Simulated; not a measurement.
# CoSb, r2SCAN: a self-consistent calculation at fixed positions

Program: an electronic-structure code (development build), plane waves with its own PAW datasets. The cell is a known structure type with other elements put in, at an estimated volume. It was generated, and needn't be a real material.

## Input

Lengths are in Å, energies in eV and positions fractional. Keys for the starting density, mixing and convergence are left out.

```yaml
crystal:
  lattice:
    - [0.0, 2.72057563, 2.72057563]
    - [2.72057563, 0.0, 2.72057563]
    - [2.72057563, 2.72057563, 0.0]
  atoms:
    - { symbol: Co, position: [0.0, 0.0, 0.0], spin: 4.0 }
    - { symbol: Sb, position: [0.5, 0.5, 0.5] }
kpoints:
  mp_grid: { grid: [6, 6, 6], shift: [0.0, 0.0, 0.0] }
magnetization:
  spin_polarized: true
scf:
  occupations: { method: gaussian, width: 0.0132 }
hamiltonian:
  pseudopotentials: { kind: paw }
  xc: r2scan
basis:
  ecutwfc: 500
```

## Result

- Free energy: -11629.8140 eV per cell, -5814.9070 eV per atom (its zero depends on the PAW datasets)
- Energy extrapolated to zero smearing: -11629.8139 eV per cell
- Valence electrons: 32
- k-points at the start of the run: 112 (the crystal's symmetry wasn't imposed)
- Spin: collinear
- Total spin moment of the cell: about 1.6 μB

Electrons near each atom are the smooth valence density's integral over a sphere (radii in Å: Co 1.39, Sb 1.40). The spheres may overlap, only waves up to 11 Å⁻¹ are summed, and the values aren't ionic charges. The spin moments are the program's own, from other spheres that don't overlap.

| Atom | Electrons | Spin moment, μB |
|---|---|---|
| Co 1 | 16.39 | 1.69 |
| Sb 2 | 13.21 | -0.08 |

Long-wave Fourier components of the smooth valence density, as the integral over the cell of the density times exp(-iG·r), in electrons:

| h k l | d, Å | Re | Im |
|---|---|---|---|
| 0 0 1 | 3.142 | 3.66 | 0.00 |
| 0 1 0 | 3.142 | 3.66 | 0.00 |
| 1 0 0 | 3.142 | 3.66 | 0.00 |
| 1 1 1 | 3.142 | 3.66 | 0.00 |
| 0 1 1 | 2.721 | 20.1 | 0.00 |
| 1 0 1 | 2.721 | 20.1 | 0.00 |
| 1 1 0 | 2.721 | 19.9 | 0.00 |
| 0 1 -1 | 1.924 | 14.8 | 0.00 |
| 1 0 -1 | 1.924 | 14.8 | 0.00 |
| 1 1 2 | 1.924 | 14.9 | 0.00 |
| 1 2 1 | 1.924 | 14.8 | 0.00 |
| 1 -1 0 | 1.924 | 14.9 | 0.00 |
| 2 1 1 | 1.924 | 14.8 | 0.00 |
| 0 1 2 | 1.641 | 3.47 | 0.00 |

This state isn't known to be the ground state.
